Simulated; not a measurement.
# Pb4Cr2O10, a composed functional: a self-consistent calculation at fixed positions

Program: an electronic-structure code (development build), plane waves with its own PAW datasets. The cell is strained, with displaced atoms. It was generated, and needn't be a real material.

## Input

Lengths are in Å, energies in eV and positions fractional. Keys for the starting density, mixing and convergence are left out.

```yaml
crystal:
  lattice:
    - [-0.003428, 5.508041, 0.001235]
    - [6.767099, -2.758249, 0.012675]
    - [2.926646, -0.003242, -6.284087]
  atoms:
    - { symbol: Pb, position: [0.477488, 0.956092, 0.764643] }
    - { symbol: Pb, position: [0.52765, 0.042598, 0.231858] }
    - { symbol: Pb, position: [0.852499, 0.707381, 0.618904] }
    - { symbol: Pb, position: [0.145687, 0.288604, 0.388918] }
    - { symbol: Cr, position: [0.169102, 0.334912, 0.842975] }
    - { symbol: Cr, position: [0.835478, 0.659885, 0.158585] }
    - { symbol: O, position: [0.096741, 0.191992, 0.104214] }
    - { symbol: O, position: [0.902082, 0.805656, 0.902544] }
    - { symbol: O, position: [0.297607, 0.60128, 0.796232] }
    - { symbol: O, position: [0.703612, 0.407192, 0.209802] }
    - { symbol: O, position: [0.385574, 0.29807, 0.728144] }
    - { symbol: O, position: [0.092244, 0.705137, 0.26801] }
    - { symbol: O, position: [0.61452, 0.702968, 0.267943] }
    - { symbol: O, position: [0.910016, 0.288615, 0.732448] }
    - { symbol: O, position: [0.74642, 0.999655, 0.498627] }
    - { symbol: O, position: [0.256155, 0.994786, 0.499307] }
kpoints:
  mp_grid: { grid: [4, 3, 3], shift: [0.0, 0.5, 0.0] }
magnetization:
  spin_polarized: false
scf:
  occupations: { method: cold, width: 0.0488 }
  lower_state_search: "off"
hamiltonian:
  pseudopotentials: { kind: paw }
  xc: { exchange: { slater: 0.32, pbe: 0.68 }, correlation: lda }
basis:
  ecutwfc: 420
```

## Result

- Free energy: -59943.5451 eV per cell, -3746.4716 eV per atom (its zero depends on the PAW datasets)
- Energy extrapolated to zero smearing: -59943.5451 eV per cell
- Valence electrons: 144
- k-points at the start of the run: 19
- Spin: not polarised

Electrons near each atom are the smooth valence density's integral over a sphere (radii in Å: Pb 1.40, Cr 1.40, O 0.95). The spheres may overlap, only waves up to 11 Å⁻¹ are summed, and the values aren't ionic charges.

| Atom | Electrons |
|---|---|
| Pb 1 | 12.03 |
| Pb 2 | 12.01 |
| Pb 3 | 11.95 |
| Pb 4 | 11.95 |
| Cr 5 | 17.09 |
| Cr 6 | 17.56 |
| O 7 | 5.73 |
| O 8 | 5.76 |
| O 9 | 5.69 |
| O 10 | 5.79 |
| O 11 | 5.76 |
| O 12 | 5.77 |
| O 13 | 5.73 |
| O 14 | 5.74 |
| O 15 | 5.75 |
| O 16 | 5.74 |

Long-wave Fourier components of the smooth valence density, as its integral over the cell times exp(-iG·r), in electrons:

| h k l | d, Å | Re | Im |
|---|---|---|---|
| 0 0 1 | 6.290 | -3.45 | 0.04 |
| 0 1 0 | 6.138 | 3.47 | 0.28 |
| 0 1 1 | 5.770 | -4.45 | 0.65 |
| 1 -1 0 | 5.027 | 9.33 | 0.16 |
| 1 0 0 | 5.024 | 9.72 | 0.23 |
| 1 -1 -1 | 4.306 | 16.6 | -0.61 |
| 1 0 1 | 4.302 | 17.3 | -0.17 |
| 0 1 -1 | 3.686 | -15.8 | 0.12 |
| 1 -1 1 | 3.633 | -13.8 | 0.25 |
| 1 0 -1 | 3.633 | -13.4 | 0.40 |
| 0 1 2 | 3.448 | 25.6 | -0.58 |
| 1 -2 -1 | 3.426 | -9.26 | 0.32 |
| 1 1 1 | 3.422 | -8.95 | 0.28 |
| 0 2 1 | 3.373 | -28.3 | -1.84 |

This state isn't known to be the ground state.
